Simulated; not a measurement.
# B6Na2Ba8N12, r2SCAN: a self-consistent calculation at fixed positions

Program: an electronic-structure code (development build), plane waves with its own PAW datasets. The cell is a slab in vacuum. It was generated, and needn't be a real material.

## Input

Lengths are in Å, energies in eV and positions fractional. Keys for the starting density, mixing and convergence are left out.

```yaml
crystal:
  lattice:
    - [6.66656, 0.0, 0.0]
    - [-2.074094, -6.497358, 0.0]
    - [0.0, 0.0, 21.99476]
  atoms:
    - { symbol: B, position: [0.841089, 0.370271, 0.164833] }
    - { symbol: B, position: [0.309372, 0.814817, 0.439864] }
    - { symbol: B, position: [0.561948, 0.578934, 0.044055] }
    - { symbol: B, position: [0.073219, 0.099627, 0.29876] }
    - { symbol: B, position: [0.34488, 0.841286, 0.171626] }
    - { symbol: B, position: [0.803552, 0.310384, 0.439239] }
    - { symbol: Na, position: [0.070439, 0.100397, 0.045179] }
    - { symbol: Na, position: [0.572449, 0.575371, 0.296693] }
    - { symbol: Ba, position: [0.318632, 0.327638, 0.177564] }
    - { symbol: Ba, position: [0.810788, 0.822887, 0.437106] }
    - { symbol: Ba, position: [0.612072, 0.089698, 0.039049] }
    - { symbol: Ba, position: [0.057296, 0.567044, 0.303147] }
    - { symbol: Ba, position: [0.090249, 0.626988, 0.04833] }
    - { symbol: Ba, position: [0.549606, 0.071076, 0.30714] }
    - { symbol: Ba, position: [0.829212, 0.819446, 0.178675] }
    - { symbol: Ba, position: [0.346228, 0.344162, 0.434467] }
    - { symbol: "N", position: [0.903451, 0.235278, 0.132309] }
    - { symbol: "N", position: [0.391878, 0.756009, 0.38804] }
    - { symbol: "N", position: [0.410367, 0.392503, 0.040911] }
    - { symbol: "N", position: [0.874676, 0.906046, 0.302041] }
    - { symbol: "N", position: [0.743651, 0.400968, 0.212191] }
    - { symbol: "N", position: [0.18879, 0.892174, 0.476688] }
    - { symbol: "N", position: [0.75206, 0.756457, 0.037712] }
    - { symbol: "N", position: [0.239011, 0.261685, 0.297248] }
    - { symbol: "N", position: [0.223669, 0.928188, 0.130381] }
    - { symbol: "N", position: [0.721478, 0.41443, 0.380351] }
    - { symbol: "N", position: [0.411379, 0.741585, 0.222889] }
    - { symbol: "N", position: [0.89794, 0.257699, 0.484377] }
kpoints:
  mp_grid: { grid: [3, 3, 1], shift: [0.0, 0.5, 0.0] }
magnetization:
  spin_polarized: false
scf:
  occupations: { method: fermi_dirac, width: 0.0136 }
  lower_state_search: "off"
hamiltonian:
  pseudopotentials: { kind: paw }
  xc: r2scan
basis:
  ecutwfc: 500
```

## Result

- Free energy: -56271.6280 eV per cell, -2009.7010 eV per atom (its zero depends on the PAW datasets)
- Energy extrapolated to zero smearing: -56271.6222 eV per cell
- Valence electrons: 176
- k-points at the start of the run: 5
- Spin: not polarised

Electrons near each atom are the smooth valence density's integral over a sphere (radii in Å: B 1.15, Na 1.40, Ba 1.40, N 1.02). The spheres may overlap, only waves up to 11 Å⁻¹ are summed, and the values aren't ionic charges.

| Atom | Electrons |
|---|---|
| B 1 | 4.72 |
| B 2 | 4.22 |
| B 3 | 3.89 |
| B 4 | 3.91 |
| B 5 | 3.67 |
| B 6 | 3.85 |
| Na 7 | 8.32 |
| Na 8 | 8.38 |
| Ba 9 | 7.40 |
| Ba 10 | 7.36 |
| Ba 11 | 7.37 |
| Ba 12 | 7.40 |
| Ba 13 | 7.38 |
| Ba 14 | 7.42 |
| Ba 15 | 7.41 |
| Ba 16 | 7.34 |
| N 17 | 5.08 |
| N 18 | 5.02 |
| N 19 | 4.99 |
| N 20 | 4.84 |
| N 21 | 5.15 |
| N 22 | 4.95 |
| N 23 | 4.91 |
| N 24 | 5.16 |
| N 25 | 4.95 |
| N 26 | 4.81 |
| N 27 | 4.93 |
| N 28 | 4.99 |

Long-wave Fourier components of the smooth valence density, as its integral over the cell times exp(-iG·r), in electrons:

| h k l | d, Å | Re | Im |
|---|---|---|---|
| 0 0 1 | 21.995 | 5.85 | -108 |
| 0 0 2 | 10.997 | 5.63 | -0.33 |
| 0 0 3 | 7.332 | 10.1 | -31.3 |
| 0 1 0 | 6.497 | -1.09 | 0.26 |
| 1 0 0 | 6.351 | 0.70 | 2.47 |
| 0 1 1 | 6.231 | 5.84 | 2.68 |
| 0 1 -1 | 6.231 | 2.00 | -7.68 |
| 1 0 1 | 6.102 | 5.86 | 3.12 |
| 1 0 -1 | 6.102 | 1.33 | -4.84 |
| 0 1 2 | 5.594 | 5.20 | -10.6 |
| 0 1 -2 | 5.594 | 14.8 | 3.38 |
| 1 0 2 | 5.500 | 6.21 | -13.0 |
| 1 0 -2 | 5.500 | 13.0 | 8.22 |
| 0 0 4 | 5.499 | 15.4 | -11.1 |

This state isn't known to be the ground state.
